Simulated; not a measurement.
# Sn4Ni4Y4, r2SCAN: a self-consistent calculation at fixed positions

Program: an electronic-structure code (development build), plane waves with its own PAW datasets. The cell is strained, with displaced atoms. It was generated, and needn't be a real material.

## Input

Lengths are in Å, energies in eV and positions fractional. Keys for the starting density, mixing and convergence are left out.

```yaml
crystal:
  lattice:
    - [6.950407, -0.187812, 0.044477]
    - [-0.117083, 4.375097, 0.023293]
    - [0.047843, 0.040192, 7.496417]
  atoms:
    - { symbol: Sn, position: [0.30058, 0.256651, 0.406919] }
    - { symbol: Sn, position: [0.183336, 0.724799, 0.912496] }
    - { symbol: Sn, position: [0.786841, 0.242492, 0.097487] }
    - { symbol: Sn, position: [0.693498, 0.758421, 0.582648] }
    - { symbol: Ni, position: [0.201652, 0.228294, 0.084669] }
    - { symbol: Ni, position: [0.320026, 0.752297, 0.587929] }
    - { symbol: Ni, position: [0.719096, 0.272085, 0.410517] }
    - { symbol: Ni, position: [0.808666, 0.748882, 0.901104] }
    - { symbol: "Y", position: [0.976034, 0.248128, 0.69224] }
    - { symbol: "Y", position: [0.496808, 0.759172, 0.201288] }
    - { symbol: "Y", position: [0.511293, 0.267536, 0.804006] }
    - { symbol: "Y", position: [0.982393, 0.726151, 0.290011] }
kpoints:
  mp_grid: { grid: [3, 4, 3], shift: [0.0, 0.0, 0.5] }
magnetization:
  spin_polarized: false
scf:
  occupations: { method: cold, width: 0.1151 }
  lower_state_search: "off"
hamiltonian:
  pseudopotentials: { kind: paw }
  xc: r2scan
basis:
  ecutwfc: 500
```

## Result

- Free energy: -62981.8121 eV per cell, -5248.4843 eV per atom (its zero depends on the PAW datasets)
- Energy extrapolated to zero smearing: -62981.8080 eV per cell
- Valence electrons: 172
- k-points at the start of the run: 19
- Spin: not polarised

Electrons near each atom are the smooth valence density's integral over a sphere (radii in Å: Sn 1.40, Ni 1.38, Y 1.40). The spheres may overlap, only waves up to 11 Å⁻¹ are summed, and the values aren't ionic charges.

| Atom | Electrons |
|---|---|
| Sn 1 | 12.57 |
| Sn 2 | 12.60 |
| Sn 3 | 12.67 |
| Sn 4 | 12.72 |
| Ni 5 | 17.78 |
| Ni 6 | 17.76 |
| Ni 7 | 17.94 |
| Ni 8 | 17.83 |
| Y 9 | 8.94 |
| Y 10 | 8.98 |
| Y 11 | 8.94 |
| Y 12 | 8.98 |

Long-wave Fourier components of the smooth valence density, as its integral over the cell times exp(-iG·r), in electrons:

| h k l | d, Å | Re | Im |
|---|---|---|---|
| 0 0 1 | 7.496 | -0.49 | -0.64 |
| 1 0 0 | 6.942 | 0.26 | 4.42 |
| 1 0 1 | 5.127 | 19.0 | -2.91 |
| 1 0 -1 | 5.060 | 20.8 | -2.27 |
| 0 1 0 | 4.370 | -2.40 | 0.14 |
| 0 1 1 | 3.794 | -25.8 | -0.87 |
| 1 -1 0 | 3.792 | -1.01 | -0.42 |
| 0 1 -1 | 3.757 | 30.4 | 0.09 |
| 0 0 2 | 3.748 | 20.5 | 0.44 |
| 1 1 0 | 3.612 | 0.48 | -3.06 |
| 2 0 0 | 3.471 | -50.5 | 6.55 |
| 1 -1 -1 | 3.387 | 19.1 | -6.04 |
| 1 -1 1 | 3.380 | 15.4 | -4.32 |
| 1 0 2 | 3.316 | -19.2 | 0.85 |

This state isn't known to be the ground state.
